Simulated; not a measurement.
# B2Fe, PBEsol +U with spin-orbit coupling: a self-consistent calculation at fixed positions

Program: an electronic-structure code (development build), plane waves with its own PAW datasets. The cell is a known structure type with other elements put in, at an estimated volume. It was generated, and needn't be a real material.

## Input

Lengths are in Å, energies in eV and positions fractional. Keys for the starting density, mixing and convergence are left out.

```yaml
crystal:
  lattice:
    - [1.433601, 2.483066, 0.0]
    - [-1.433601, 2.483066, 0.0]
    - [0.0, 0.0, 3.071604]
  atoms:
    - { symbol: B, position: [0.3333, 0.3334, 0.5] }
    - { symbol: B, position: [0.6666, 0.6667, 0.5] }
    - { symbol: Fe, position: [0.0, 0.0, 0.0], spin: 4, spin_axis: [0.0, 0.0, 1.0] }
kpoints:
  mp_grid: { grid: [7, 7, 6], shift: [0.0, 0.0, 0.0] }
magnetization:
  noncollinear: true
  spin_orbit: true
scf:
  occupations: { method: fermi_dirac, width: 0.0802 }
hamiltonian:
  pseudopotentials: { kind: paw_fr }
  xc: pbesol
  hubbard:
    projectors: all-electron-ortho-atomic
    sites: [{ species: Fe, l: d, u_eff: 1.99 }]
basis:
  ecutwfc: 420
```

## Result

- Free energy: -4752.8038 eV per cell, -1584.2679 eV per atom (its zero depends on the PAW datasets)
- Energy extrapolated to zero smearing: -4752.7903 eV per cell
- Valence electrons: 22
- k-points at the start of the run: 112
- Spin: spinor wavefunctions
- Total spin moment of the cell: about (0.0, 0.0, 2.9) μB

Electrons near each atom are the smooth valence density's integral over a sphere (radii in Å: B 1.15, Fe 1.40). The spheres may overlap, only waves up to 11 Å⁻¹ are summed, and the values aren't ionic charges. The spin moments are the program's own, under a smooth weight round each atom that overlaps its neighbours', so an atom can show some of a neighbour's spin and they needn't add up to the total.

| Atom | Electrons | Spin moment (x, y, z), μB |
|---|---|---|
| B 1 | 3.75 | 0.00, 0.00, 0.34 |
| B 2 | 3.75 | 0.00, 0.00, 0.34 |
| Fe 3 | 16.29 | 0.00, 0.00, 2.59 |

Eigenvalues of the Hubbard occupation matrices (spin and orbital together):

- Fe 3 3d: 0.25 0.40 0.43 0.44 0.45 0.89 0.90 0.94 0.95 0.99

Long-wave Fourier components of the smooth valence density, as its integral over the cell times exp(-iG·r), in electrons:

| h k l | d, Å | Re | Im |
|---|---|---|---|
| 0 0 1 | 3.072 | 8.55 | 0.00 |
| 0 1 0 | 2.483 | 9.05 | 0.00 |
| 1 0 0 | 2.483 | 9.05 | 0.00 |
| 1 1 0 | 2.483 | 9.05 | 0.00 |
| 0 1 1 | 1.931 | 8.60 | 0.00 |
| 0 1 -1 | 1.931 | 8.60 | 0.00 |
| 1 0 1 | 1.931 | 8.60 | 0.00 |
| 1 0 -1 | 1.931 | 8.60 | 0.00 |
| 1 1 1 | 1.931 | 8.60 | 0.00 |
| 1 1 -1 | 1.931 | 8.60 | 0.00 |
| 0 0 2 | 1.536 | 6.52 | 0.00 |
| 1 -1 0 | 1.434 | 5.46 | 0.00 |
| 1 2 0 | 1.434 | 5.46 | 0.00 |
| 2 1 0 | 1.434 | 5.46 | 0.00 |

This state isn't known to be the ground state.
